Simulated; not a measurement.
# As2I6, PBE with spin-orbit coupling: a self-consistent calculation at fixed positions

Program: an electronic-structure code (development build), plane waves with its own PAW datasets. The cell is strained, with displaced atoms. It was generated, and needn't be a real material.

## Input

Lengths are in Å, energies in eV and positions fractional. Keys for the starting density, mixing and convergence are left out.

```yaml
crystal:
  lattice:
    - [3.2058, -2.527144, -5.772528]
    - [0.078104, 3.927705, -5.670085]
    - [5.093325, 6.450288, -0.008673]
  atoms:
    - { symbol: As, position: [0.195874, 0.607905, 0.596107] }
    - { symbol: As, position: [0.805974, 0.388447, 0.402302] }
    - { symbol: I, position: [0.416946, 0.832467, 0.245222] }
    - { symbol: I, position: [0.752515, 0.179021, 0.239189] }
    - { symbol: I, position: [0.065602, 0.497317, 0.258221] }
    - { symbol: I, position: [0.565839, 0.183146, 0.752926] }
    - { symbol: I, position: [0.251415, 0.825672, 0.750953] }
    - { symbol: I, position: [0.938018, 0.491185, 0.749365] }
kpoints:
  mp_grid: { grid: [3, 4, 3], shift: [0.5, 0.5, 0.5] }
magnetization:
  noncollinear: true
  spin_orbit: true
scf:
  occupations: { method: methfessel_paxton, width: 0.0529 }
hamiltonian:
  pseudopotentials: { kind: paw_fr }
  xc: pbe
basis:
  ecutwfc: 420
```

## Result

- Free energy: -54808.9529 eV per cell, -6851.1191 eV per atom (its zero depends on the PAW datasets)
- Energy extrapolated to zero smearing: -54808.9529 eV per cell
- Valence electrons: 132
- k-points at the start of the run: 18
- Spin: spinor wavefunctions, with every site's spin moment under 0.01 μB

Electrons near each atom are the smooth valence density's integral over a sphere (radii in Å: As 1.40, I 1.40). The spheres may overlap, only waves up to 11 Å⁻¹ are summed, and the values aren't ionic charges.

| Atom | Electrons |
|---|---|
| As 1 | 14.04 |
| As 2 | 14.00 |
| I 3 | 15.07 |
| I 4 | 15.11 |
| I 5 | 15.15 |
| I 6 | 15.11 |
| I 7 | 15.11 |
| I 8 | 15.14 |

Long-wave Fourier components of the smooth valence density, as its integral over the cell times exp(-iG·r), in electrons:

| h k l | d, Å | Re | Im |
|---|---|---|---|
| 0 0 1 | 7.043 | -21.4 | -0.06 |
| 1 0 0 | 5.995 | 9.84 | -1.78 |
| 0 1 1 | 5.881 | 9.12 | -1.44 |
| 1 1 0 | 5.705 | 8.28 | -1.33 |
| 1 0 -1 | 5.338 | -26.7 | 2.12 |
| 1 1 1 | 5.294 | -23.4 | -0.48 |
| 0 1 0 | 5.209 | -22.4 | -2.01 |
| 1 0 1 | 4.053 | 8.83 | 0.12 |
| 0 1 2 | 4.039 | 9.61 | -0.34 |
| 1 1 -1 | 3.890 | 11.1 | 0.11 |
| 1 -1 -1 | 3.585 | -11.2 | -1.38 |
| 2 1 0 | 3.530 | -14.0 | -0.43 |
| 0 0 2 | 3.522 | -60.6 | -0.52 |
| 1 1 2 | 3.514 | 21.1 | -0.83 |

This state isn't known to be the ground state.
